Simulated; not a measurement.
# Ni3Sn4, a composed functional: a self-consistent calculation at fixed positions

Program: an electronic-structure code (development build), plane waves with its own PAW datasets. The cell is a crystal's, with a point defect. It was generated, and needn't be a real material.

## Input

Lengths are in Å, energies in eV and positions fractional. Keys for the starting density, mixing and convergence are left out.

```yaml
crystal:
  lattice:
    - [0.024431, 4.159209, -0.009514]
    - [6.234626, -2.042838, 0.022849]
    - [1.247957, 0.019235, -5.165418]
  atoms:
    - { symbol: Ni, position: [0.215124, 0.442894, 0.660172] }
    - { symbol: Ni, position: [0.768855, 0.553828, 0.337511] }
    - { symbol: Sn, position: [0.171188, 0.38175, 0.20327] }
    - { symbol: Sn, position: [0.811656, 0.627508, 0.813663] }
    - { symbol: Sn, position: [0.987517, 0.98428, 0.998242] }
    - { symbol: Ni, position: [0.396258, 0.831761, 0.319276] }
    - { symbol: Sn, position: [0.565116, 0.134061, 0.67603] }
kpoints:
  mp_grid: { grid: [5, 3, 4], shift: [0.0, 0.0, 0.0] }
magnetization:
  spin_polarized: false
scf:
  occupations: { method: fermi_dirac }
  lower_state_search: "off"
hamiltonian:
  pseudopotentials: { kind: paw }
  xc:
    exchange: { pbe: { weight: 1.0, kappa: 1.266, mu: 0.2293 } }
    correlation: pbe
basis:
  ecutwfc: 420
```

## Result

- Free energy: -41698.3880 eV per cell, -5956.9126 eV per atom (its zero depends on the PAW datasets)
- Energy extrapolated to zero smearing: -41698.3115 eV per cell
- Valence electrons: 110
- k-points at the start of the run: 31
- Spin: not polarised

Electrons near each atom are the smooth valence density's integral over a sphere (radii in Å: Ni 1.38, Sn 1.40). The spheres may overlap, only waves up to 11 Å⁻¹ are summed, and the values aren't ionic charges.

| Atom | Electrons |
|---|---|
| Ni 1 | 17.74 |
| Ni 2 | 17.78 |
| Sn 3 | 12.40 |
| Sn 4 | 12.41 |
| Sn 5 | 12.50 |
| Ni 6 | 17.34 |
| Sn 7 | 12.32 |

Long-wave Fourier components of the smooth valence density, as its integral over the cell times exp(-iG·r), in electrons:

| h k l | d, Å | Re | Im |
|---|---|---|---|
| 0 1 0 | 6.076 | -20.4 | 7.00 |
| 0 0 1 | 5.169 | -10.1 | -5.06 |
| 0 1 1 | 4.484 | 29.3 | 0.25 |
| 1 0 0 | 3.947 | 2.29 | -3.78 |
| 1 -1 0 | 3.922 | -1.20 | 2.37 |
| 0 1 -1 | 3.551 | -0.55 | -0.26 |
| 1 0 1 | 3.265 | 15.0 | 7.12 |
| 1 -1 -1 | 3.236 | 16.9 | -6.88 |
| 0 2 0 | 3.038 | 21.6 | 5.61 |
| 1 -1 1 | 3.024 | 15.7 | 3.24 |
| 1 0 -1 | 3.023 | 17.4 | 0.09 |
| 0 2 1 | 2.933 | 18.1 | 3.45 |
| 1 1 0 | 2.917 | -20.9 | -5.54 |
| 1 -2 0 | 2.887 | -23.3 | 2.86 |

This state isn't known to be the ground state.
